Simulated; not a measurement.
# Si2Cu2Ho2, BLYP: a self-consistent calculation at fixed positions

Program: an electronic-structure code (development build), plane waves with its own PAW datasets. The cell is a known structure type with other elements put in, then strained and with its atoms displaced. It was generated, and needn't be a real material.

## Input

Lengths are in Å, energies in eV and positions fractional. Keys for the starting density, mixing and convergence are left out.

```yaml
crystal:
  lattice:
    - [4.15241, 0.016153, -0.017317]
    - [-2.062216, 3.594242, -0.043754]
    - [-0.030612, -0.106985, 7.262795]
  atoms:
    - { symbol: Si, position: [0.362716, 0.614893, 0.753281] }
    - { symbol: Si, position: [0.721425, 0.362138, 0.278815] }
    - { symbol: Cu, position: [0.351084, 0.687625, 0.238229] }
    - { symbol: Cu, position: [0.699036, 0.346787, 0.745215] }
    - { symbol: Ho, position: [0.97583, 0.978068, 0.989511] }
    - { symbol: Ho, position: [0.927977, 0.962338, 0.50717] }
kpoints:
  mp_grid: { grid: [5, 5, 3], shift: [0.0, 0.5, 0.5] }
magnetization:
  spin_polarized: false
scf:
  occupations: { method: fermi_dirac, width: 0.0305 }
  lower_state_search: "off"
hamiltonian:
  pseudopotentials: { kind: paw }
  xc: blyp
basis:
  ecutwfc: 420
```

## Result

- Free energy: -37227.3365 eV per cell, -6204.5561 eV per atom (its zero depends on the PAW datasets)
- Energy extrapolated to zero smearing: -37227.2543 eV per cell
- Valence electrons: 88
- k-points at the start of the run: 38
- Spin: not polarised

Electrons near each atom are the smooth valence density's integral over a sphere (radii in Å: Si 1.40, Cu 1.40, Ho 1.40). The spheres may overlap, only waves up to 11 Å⁻¹ are summed, and the values aren't ionic charges.

| Atom | Electrons |
|---|---|
| Si 1 | 3.68 |
| Si 2 | 3.51 |
| Cu 3 | 18.79 |
| Cu 4 | 18.92 |
| Ho 5 | 19.02 |
| Ho 6 | 19.10 |

Long-wave Fourier components of the smooth valence density, as its integral over the cell times exp(-iG·r), in electrons:

| h k l | d, Å | Re | Im |
|---|---|---|---|
| 0 0 1 | 7.260 | 0.23 | 2.22 |
| 0 0 2 | 3.630 | -4.35 | -1.90 |
| 1 0 0 | 3.609 | 13.0 | 11.7 |
| 0 1 0 | 3.601 | 12.4 | 7.15 |
| 1 -1 0 | 3.586 | 11.4 | 4.79 |
| 0 1 -1 | 3.264 | -23.8 | 1.73 |
| 1 0 -1 | 3.260 | 25.2 | -10.8 |
| 1 -1 1 | 3.224 | 22.5 | -0.09 |
| 1 -1 -1 | 3.205 | -22.1 | -2.47 |
| 1 0 1 | 3.204 | -23.6 | -0.70 |
| 0 1 1 | 3.189 | 24.2 | -1.24 |
| 0 1 -2 | 2.595 | 36.1 | 1.67 |
| 1 0 -2 | 2.588 | 36.4 | 2.95 |
| 1 -1 2 | 2.561 | 40.3 | 3.77 |

This state isn't known to be the ground state.
